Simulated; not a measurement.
# Li2Mn4O8, PBE +U: a self-consistent calculation at fixed positions

Program: an electronic-structure code (development build), plane waves with its own PAW datasets. The cell matches entry 1513997 of the Crystallography Open Database, at 1.032 times its volume per atom.

## Input

Lengths are in Å, energies in eV and positions fractional. Keys for the starting density, mixing and convergence are left out.

```yaml
crystal:
  lattice:
    - [0.0, 4.15328229, 4.15328229]
    - [4.15328229, 0.0, 4.15328229]
    - [4.15328229, 4.15328229, 0.0]
  atoms:
    - { symbol: Li, position: [0.125, 0.125, 0.125] }
    - { symbol: Li, position: [0.875, 0.875, 0.875] }
    - { symbol: Mn, position: [0.5, 0.5, 0.5] }
    - { symbol: Mn, position: [0.0, 0.5, 0.5] }
    - { symbol: Mn, position: [0.5, 0.5, 0.0] }
    - { symbol: Mn, position: [0.5, 0.0, 0.5] }
    - { symbol: O, position: [0.2632, 0.2632, 0.2632] }
    - { symbol: O, position: [0.2896, 0.7368, 0.7368] }
    - { symbol: O, position: [0.2632, 0.2632, 0.7104] }
    - { symbol: O, position: [0.7368, 0.2896, 0.7368] }
    - { symbol: O, position: [0.7104, 0.2632, 0.2632] }
    - { symbol: O, position: [0.7368, 0.7368, 0.7368] }
    - { symbol: O, position: [0.2632, 0.7104, 0.2632] }
    - { symbol: O, position: [0.7368, 0.7368, 0.2896] }
kpoints:
  mp_grid: { grid: [4, 4, 4], shift: [0.0, 0.0, 0.0] }
magnetization:
  spin_polarized: true
scf:
  occupations: { method: fermi_dirac }
hamiltonian:
  pseudopotentials: { kind: paw }
  xc: pbe
  hubbard:
    projectors: all-electron-ortho-atomic
    sites: [{ species: Mn, l: d, u_eff: 4.49 }]
basis:
  ecutwfc: 420
```

## Result

- Free energy: -20539.9320 eV per cell, -1467.1380 eV per atom (its zero depends on the PAW datasets)
- Energy extrapolated to zero smearing: -20539.8172 eV per cell
- Valence electrons: 114
- k-points at the start of the run: 8
- Spin: collinear
- Total spin moment of the cell: about 14.0 μB

Electrons near each atom are the smooth valence density's integral over a sphere (radii in Å: Li 1.40, Mn 1.40, O 0.95). The spheres may overlap, only waves up to 11 Å⁻¹ are summed, and the values aren't ionic charges. The spin moments are the program's own, from other spheres that don't overlap.

| Atom | Electrons | Spin moment, μB |
|---|---|---|
| Li 1 | 3.43 | 0.01 |
| Li 2 | 3.43 | 0.01 |
| Mn 3 | 15.22 | 3.29 |
| Mn 4 | 15.22 | 3.29 |
| Mn 5 | 15.22 | 3.29 |
| Mn 6 | 15.22 | 3.29 |
| O 7 | 5.71 | -0.14 |
| O 8 | 5.71 | -0.14 |
| O 9 | 5.71 | -0.14 |
| O 10 | 5.71 | -0.14 |
| O 11 | 5.71 | -0.14 |
| O 12 | 5.71 | -0.14 |
| O 13 | 5.71 | -0.14 |
| O 14 | 5.71 | -0.14 |

Long-wave Fourier components of the smooth valence density, as its integral over the cell times exp(-iG·r), in electrons:

| h k l | d, Å | Re | Im |
|---|---|---|---|
| 0 0 1 | 4.796 | -27.0 | 0.00 |
| 0 1 0 | 4.796 | -27.0 | 0.00 |
| 1 0 0 | 4.796 | -27.0 | 0.00 |
| 1 1 1 | 4.796 | 27.0 | 0.00 |
| 0 1 -1 | 2.937 | 4.76 | 0.00 |
| 1 0 -1 | 2.937 | 4.76 | 0.00 |
| 1 1 2 | 2.937 | -4.76 | 0.00 |
| 1 2 1 | 2.937 | -4.76 | 0.00 |
| 1 -1 0 | 2.937 | 4.76 | 0.00 |
| 2 1 1 | 2.937 | -4.76 | 0.00 |
| 0 1 2 | 2.505 | -19.2 | 0.00 |
| 0 2 1 | 2.505 | -19.2 | 0.00 |
| 1 0 2 | 2.505 | -19.2 | 0.00 |
| 1 1 -1 | 2.505 | 19.2 | 0.00 |

This state isn't known to be the ground state.
